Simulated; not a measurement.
# Ca2Sn6, r2SCAN with spin-orbit coupling: a self-consistent calculation at fixed positions

Program: an electronic-structure code (development build), plane waves with its own PAW datasets. The cell is strained, with displaced atoms. It was generated, and needn't be a real material.

## Input

Lengths are in Å, energies in eV and positions fractional. Keys for the starting density, mixing and convergence are left out.

```yaml
crystal:
  lattice:
    - [9.514875, -0.00156, -0.010705]
    - [-0.00078, 4.762623, -0.001767]
    - [-0.005353, -0.001767, 4.748158]
  atoms:
    - { symbol: Ca, position: [0.982501, 0.006041, 0.989612] }
    - { symbol: Ca, position: [0.520914, 0.962133, 0.04405] }
    - { symbol: Sn, position: [0.99605, 0.487341, 0.526952] }
    - { symbol: Sn, position: [0.4933, 0.482736, 0.510789] }
    - { symbol: Sn, position: [0.260166, 0.986365, 0.489258] }
    - { symbol: Sn, position: [0.738791, 0.963683, 0.517552] }
    - { symbol: Sn, position: [0.258026, 0.511969, 0.029186] }
    - { symbol: Sn, position: [0.755441, 0.477818, 0.999019] }
kpoints:
  mp_grid: { grid: [2, 4, 4], shift: [0.5, 0.5, 0.5] }
magnetization:
  noncollinear: true
  spin_orbit: true
scf:
  occupations: { method: fermi_dirac }
hamiltonian:
  pseudopotentials: { kind: paw_fr }
  xc: r2scan
basis:
  ecutwfc: 500
```

## Result

- Free energy: -39815.4664 eV per cell, -4976.9333 eV per atom (its zero depends on the PAW datasets)
- Energy extrapolated to zero smearing: -39815.4199 eV per cell
- Valence electrons: 104
- k-points at the start of the run: 16
- Spin: spinor wavefunctions, with every site's spin moment under 0.01 μB

Electrons near each atom are the smooth valence density's integral over a sphere (radii in Å: Ca 1.40, Sn 1.40). The spheres may overlap, only waves up to 11 Å⁻¹ are summed, and the values aren't ionic charges.

| Atom | Electrons |
|---|---|
| Ca 1 | 8.44 |
| Ca 2 | 8.48 |
| Sn 3 | 12.18 |
| Sn 4 | 12.21 |
| Sn 5 | 12.17 |
| Sn 6 | 12.23 |
| Sn 7 | 12.17 |
| Sn 8 | 12.22 |

Long-wave Fourier components of the smooth valence density, as the integral over the cell of the density times exp(-iG·r), in electrons:

| h k l | d, Å | Re | Im |
|---|---|---|---|
| 1 0 0 | 9.515 | -1.94 | 2.01 |
| 0 1 0 | 4.763 | -7.17 | 2.14 |
| 2 0 0 | 4.757 | -7.09 | 2.84 |
| 0 0 1 | 4.748 | -7.07 | -0.44 |
| 1 -1 0 | 4.259 | -1.59 | 3.68 |
| 1 1 0 | 4.258 | -0.49 | -0.27 |
| 1 0 -1 | 4.252 | 5.17 | -1.44 |
| 1 0 1 | 4.245 | -1.97 | 5.62 |
| 2 -1 0 | 3.366 | -6.73 | -0.29 |
| 2 1 0 | 3.365 | -5.21 | -5.68 |
| 2 0 -1 | 3.365 | -5.94 | -1.84 |
| 0 1 -1 | 3.364 | -6.43 | 0.85 |
| 0 1 1 | 3.361 | -5.29 | -1.93 |
| 2 0 1 | 3.357 | -6.52 | 2.31 |

This state isn't known to be the ground state.
